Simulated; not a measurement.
# Rh2Sb4, PBE: a self-consistent calculation at fixed positions

Program: an electronic-structure code (development build), plane waves with its own PAW datasets. The cell is a known structure type with other elements put in, at an estimated volume. It was generated, and needn't be a real material.

## Input

Lengths are in Å, energies in eV and positions fractional. Keys for the starting density, mixing and convergence are left out.

```yaml
crystal:
  lattice:
    - [5.901066, 0.0, 0.0]
    - [0.0, 6.617852, 0.0]
    - [0.0, 0.0, 3.152114]
  atoms:
    - { symbol: Rh, position: [0.0, 0.0, 0.0] }
    - { symbol: Rh, position: [0.5, 0.5, 0.5] }
    - { symbol: Sb, position: [0.1812, 0.359, 0.0] }
    - { symbol: Sb, position: [0.8188, 0.641, 0.0] }
    - { symbol: Sb, position: [0.6812, 0.141, 0.5] }
    - { symbol: Sb, position: [0.3188, 0.859, 0.5] }
kpoints:
  mp_grid: { grid: [3, 3, 6], shift: [0.5, 0.0, 0.0] }
magnetization:
  spin_polarized: false
scf:
  occupations: { method: fermi_dirac }
  lower_state_search: "off"
hamiltonian:
  pseudopotentials: { kind: paw }
  xc: pbe
basis:
  ecutwfc: 420
```

## Result

- Free energy: -38745.7138 eV per cell, -6457.6190 eV per atom (its zero depends on the PAW datasets)
- Energy extrapolated to zero smearing: -38745.6875 eV per cell
- Valence electrons: 94
- k-points at the start of the run: 16
- Spin: not polarised

Electrons near each atom are the smooth valence density's integral over a sphere (radii in Å: Rh 1.40, Sb 1.40). The spheres may overlap, only waves up to 11 Å⁻¹ are summed, and the values aren't ionic charges.

| Atom | Electrons |
|---|---|
| Rh 1 | 16.55 |
| Rh 2 | 16.55 |
| Sb 3 | 13.25 |
| Sb 4 | 13.25 |
| Sb 5 | 13.25 |
| Sb 6 | 13.25 |

Long-wave Fourier components of the smooth valence density, as the integral over the cell of the density times exp(-iG·r), in electrons:

| h k l | d, Å | Re | Im |
|---|---|---|---|
| 1 1 0 | 4.404 | 15.2 | 0.00 |
| 1 -1 0 | 4.404 | 15.2 | 0.00 |
| 0 2 0 | 3.309 | 15.6 | 0.00 |
| 2 0 0 | 2.950 | -1.44 | 0.00 |
| 1 2 0 | 2.886 | 30.4 | 0.00 |
| 1 -2 0 | 2.886 | -30.4 | 0.00 |
| 0 1 1 | 2.846 | -0.98 | 0.00 |
| 0 1 -1 | 2.846 | -0.98 | 0.00 |
| 1 0 1 | 2.780 | 34.0 | 0.00 |
| 1 0 -1 | 2.780 | 34.0 | 0.00 |
| 2 1 0 | 2.695 | -19.0 | 0.00 |
| 2 -1 0 | 2.695 | 19.0 | 0.00 |
| 1 1 1 | 2.563 | -21.6 | 0.00 |
| 1 1 -1 | 2.563 | -21.6 | 0.00 |

This state isn't known to be the ground state.
